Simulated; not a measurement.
# Mg2Cd4Se8, PBE: a self-consistent calculation at fixed positions

Program: an electronic-structure code (development build), plane waves with its own PAW datasets. The cell is a known structure type with other elements put in, at an estimated volume. It was generated, and needn't be a real material.

## Input

Lengths are in Å, energies in eV and positions fractional. Keys for the starting density, mixing and convergence are left out.

```yaml
crystal:
  lattice:
    - [0.0, 5.515668, 5.515668]
    - [5.515668, 0.0, 5.515668]
    - [5.515668, 5.515668, 0.0]
  atoms:
    - { symbol: Mg, position: [0.0, 0.0, 0.0] }
    - { symbol: Mg, position: [0.25, 0.25, 0.25] }
    - { symbol: Cd, position: [0.625, 0.625, 0.625] }
    - { symbol: Cd, position: [0.125, 0.625, 0.625] }
    - { symbol: Cd, position: [0.625, 0.625, 0.125] }
    - { symbol: Cd, position: [0.625, 0.125, 0.625] }
    - { symbol: Se, position: [0.384, 0.384, 0.384] }
    - { symbol: Se, position: [0.402, 0.866, 0.866] }
    - { symbol: Se, position: [0.384, 0.384, 0.848] }
    - { symbol: Se, position: [0.866, 0.402, 0.866] }
    - { symbol: Se, position: [0.848, 0.384, 0.384] }
    - { symbol: Se, position: [0.866, 0.866, 0.866] }
    - { symbol: Se, position: [0.384, 0.848, 0.384] }
    - { symbol: Se, position: [0.866, 0.866, 0.402] }
kpoints:
  mp_grid: { grid: [3, 3, 3], shift: [0.0, 0.0, 0.0] }
magnetization:
  spin_polarized: false
scf:
  occupations: { method: fermi_dirac }
  lower_state_search: "off"
hamiltonian:
  pseudopotentials: { kind: paw }
  xc: pbe
basis:
  ecutwfc: 420
```

## Result

- Free energy: -80623.5361 eV per cell, -5758.8240 eV per atom (its zero depends on the PAW datasets)
- Energy extrapolated to zero smearing: -80623.3936 eV per cell
- Valence electrons: 228
- k-points at the start of the run: 4
- Spin: not polarised

Electrons near each atom are the smooth valence density's integral over a sphere (radii in Å: Mg 1.40, Cd 1.40, Se 1.40). The spheres may overlap, only waves up to 11 Å⁻¹ are summed, and the values aren't ionic charges.

| Atom | Electrons |
|---|---|
| Mg 1 | 9.04 |
| Mg 2 | 9.04 |
| Cd 3 | 18.86 |
| Cd 4 | 18.86 |
| Cd 5 | 18.86 |
| Cd 6 | 18.86 |
| Se 7 | 15.06 |
| Se 8 | 15.06 |
| Se 9 | 15.06 |
| Se 10 | 15.06 |
| Se 11 | 15.06 |
| Se 12 | 15.06 |
| Se 13 | 15.06 |
| Se 14 | 15.06 |

Long-wave Fourier components of the smooth valence density, as its integral over the cell times exp(-iG·r), in electrons:

| h k l | d, Å | Re | Im |
|---|---|---|---|
| 0 1 0 | 6.369 | -23.5 | 23.5 |
| 1 0 0 | 6.369 | -23.5 | 23.5 |
| 0 0 1 | 6.369 | -23.5 | 23.5 |
| 1 1 1 | 6.369 | -23.5 | -23.5 |
| 1 -1 0 | 3.900 | 16.9 | 0.00 |
| 0 1 -1 | 3.900 | 16.9 | 0.00 |
| 1 0 -1 | 3.900 | 16.9 | 0.00 |
| 1 2 1 | 3.900 | 16.9 | 0.00 |
| 2 1 1 | 3.900 | 16.9 | 0.00 |
| 1 1 2 | 3.900 | 16.9 | 0.00 |
| 1 -1 1 | 3.326 | 25.7 | -25.7 |
| 1 -1 -1 | 3.326 | 25.7 | 25.7 |
| 0 2 1 | 3.326 | 25.7 | 25.7 |
| 1 1 -1 | 3.326 | 25.7 | -25.7 |

This state isn't known to be the ground state.
